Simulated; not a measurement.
# Al2Ga4Yb4, r2SCAN: a self-consistent calculation at fixed positions

Program: an electronic-structure code (development build), plane waves with its own PAW datasets. The cell is a slab in vacuum. It was generated, and needn't be a real material.

## Input

Lengths are in Å, energies in eV and positions fractional. Keys for the starting density, mixing and convergence are left out.

```yaml
crystal:
  lattice:
    - [6.81903, 0.0, 0.0]
    - [0.485704, -6.906548, 0.0]
    - [0.0, 0.0, 19.30545761]
  atoms:
    - { symbol: Al, position: [0.974673, 0.008189, 0.44876192] }
    - { symbol: Al, position: [0.480777, 0.527672, 0.45006886] }
    - { symbol: Ga, position: [0.873924, 0.38335, 0.44577417] }
    - { symbol: Ga, position: [0.364236, 0.128164, 0.45030791] }
    - { symbol: Ga, position: [0.125378, 0.630869, 0.4429138] }
    - { symbol: Ga, position: [0.654407, 0.864903, 0.44029] }
    - { symbol: Yb, position: [0.639089, 0.168109, 0.54997498] }
    - { symbol: Yb, position: [0.142262, 0.364671, 0.55971] }
    - { symbol: Yb, position: [0.285934, 0.816986, 0.55811521] }
    - { symbol: Yb, position: [0.822569, 0.697427, 0.55909293] }
kpoints:
  mp_grid: { grid: [3, 3, 1], shift: [0.5, 0.0, 0.0] }
magnetization:
  spin_polarized: false
scf:
  occupations: { method: fermi_dirac }
  lower_state_search: "off"
hamiltonian:
  pseudopotentials: { kind: paw }
  xc: r2scan
efield:
  axis: 3
  dipole_correction: true
basis:
  ecutwfc: 500
```

## Result

- Free energy: -71461.9103 eV per cell, -7146.1910 eV per atom (its zero depends on the PAW datasets)
- Energy extrapolated to zero smearing: -71461.6765 eV per cell
- Valence electrons: 154
- k-points at the start of the run: 5
- Spin: not polarised

Electrons near each atom are the smooth valence density's integral over a sphere (radii in Å: Al 1.40, Ga 1.40, Yb 1.40). The spheres may overlap, only waves up to 11 Å⁻¹ are summed, and the values aren't ionic charges.

| Atom | Electrons |
|---|---|
| Al 1 | 2.00 |
| Al 2 | 1.94 |
| Ga 3 | 12.03 |
| Ga 4 | 11.98 |
| Ga 5 | 12.13 |
| Ga 6 | 12.07 |
| Yb 7 | 22.07 |
| Yb 8 | 22.08 |
| Yb 9 | 22.05 |
| Yb 10 | 22.10 |

Long-wave Fourier components of the smooth valence density, as its integral over the cell times exp(-iG·r), in electrons:

| h k l | d, Å | Re | Im |
|---|---|---|---|
| 0 0 1 | 19.305 | -143 | 13.7 |
| 0 0 2 | 9.653 | 112 | -24.8 |
| 0 1 0 | 6.907 | -2.68 | 6.62 |
| 1 0 0 | 6.802 | 6.65 | -0.99 |
| 0 1 1 | 6.503 | 0.59 | -6.56 |
| 0 1 -1 | 6.503 | 3.81 | -4.58 |
| 0 0 3 | 6.435 | -68.4 | 31.5 |
| 1 0 1 | 6.416 | -3.52 | 2.30 |
| 1 0 -1 | 6.416 | -8.07 | -0.80 |
| 0 1 2 | 5.617 | 1.95 | 4.38 |
| 0 1 -2 | 5.617 | -3.79 | 1.12 |
| 1 0 2 | 5.560 | -0.35 | -2.72 |
| 1 0 -2 | 5.560 | 7.36 | 2.49 |
| 1 1 0 | 5.026 | -36.2 | 11.3 |

This state isn't known to be the ground state.
